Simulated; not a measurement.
# Ga4Au4Ca4, r2SCAN: a self-consistent calculation at fixed positions

Program: an electronic-structure code (development build), plane waves with its own PAW datasets. The cell matches entry 1510615 of the Crystallography Open Database, at 0.975 times its volume per atom.

## Input

Lengths are in Å, energies in eV and positions fractional. Keys for the starting density, mixing and convergence are left out.

```yaml
crystal:
  lattice:
    - [7.220463, 0.0, 0.0]
    - [0.0, 4.503617, 0.0]
    - [0.0, 0.0, 7.667652]
  atoms:
    - { symbol: Ga, position: [0.1807, 0.25, 0.0792] }
    - { symbol: Ga, position: [0.3193, 0.75, 0.5792] }
    - { symbol: Ga, position: [0.6807, 0.25, 0.4208] }
    - { symbol: Ga, position: [0.8193, 0.75, 0.9208] }
    - { symbol: Au, position: [0.2947, 0.25, 0.4063] }
    - { symbol: Au, position: [0.2053, 0.75, 0.9063] }
    - { symbol: Au, position: [0.7947, 0.25, 0.0937] }
    - { symbol: Au, position: [0.7053, 0.75, 0.5937] }
    - { symbol: Ca, position: [0.0062, 0.25, 0.6994] }
    - { symbol: Ca, position: [0.4938, 0.75, 0.1994] }
    - { symbol: Ca, position: [0.5062, 0.25, 0.8006] }
    - { symbol: Ca, position: [0.9938, 0.75, 0.3006] }
kpoints:
  mp_grid: { grid: [3, 4, 3], shift: [0.5, 0.0, 0.0] }
magnetization:
  spin_polarized: false
scf:
  occupations: { method: fermi_dirac, width: 0.0224 }
  lower_state_search: "off"
hamiltonian:
  pseudopotentials: { kind: paw }
  xc: r2scan
basis:
  ecutwfc: 500
```

## Result

- Free energy: -75110.9772 eV per cell, -6259.2481 eV per atom (its zero depends on the PAW datasets)
- Energy extrapolated to zero smearing: -75110.9689 eV per cell
- Valence electrons: 168
- k-points at the start of the run: 12
- Spin: not polarised

Electrons near each atom are the smooth valence density's integral over a sphere (radii in Å: Ga 1.40, Au 1.40, Ca 1.40). The spheres may overlap, only waves up to 11 Å⁻¹ are summed, and the values aren't ionic charges.

| Atom | Electrons |
|---|---|
| Ga 1 | 12.11 |
| Ga 2 | 12.11 |
| Ga 3 | 12.11 |
| Ga 4 | 12.11 |
| Au 5 | 18.00 |
| Au 6 | 18.00 |
| Au 7 | 18.00 |
| Au 8 | 18.00 |
| Ca 9 | 8.48 |
| Ca 10 | 8.48 |
| Ca 11 | 8.48 |
| Ca 12 | 8.48 |

Long-wave Fourier components of the smooth valence density, as its integral over the cell times exp(-iG·r), in electrons:

| h k l | d, Å | Re | Im |
|---|---|---|---|
| 1 0 1 | 5.257 | 21.8 | 0.00 |
| 1 0 -1 | 5.257 | 21.8 | 0.00 |
| 0 1 1 | 3.883 | -25.4 | 0.00 |
| 0 1 -1 | 3.883 | 25.4 | 0.00 |
| 0 0 2 | 3.834 | 22.1 | 0.00 |
| 2 0 0 | 3.610 | -46.1 | 0.00 |
| 1 1 1 | 3.420 | 10.9 | 0.00 |
| 1 1 -1 | 3.420 | 10.9 | 0.00 |
| 1 -1 1 | 3.420 | -10.9 | 0.00 |
| 1 -1 -1 | 3.420 | -10.9 | 0.00 |
| 1 0 2 | 3.386 | 16.0 | 0.00 |
| 1 0 -2 | 3.386 | -16.0 | 0.00 |
| 2 0 1 | 3.266 | 2.75 | 0.00 |
| 2 0 -1 | 3.266 | -2.75 | 0.00 |

This state isn't known to be the ground state.
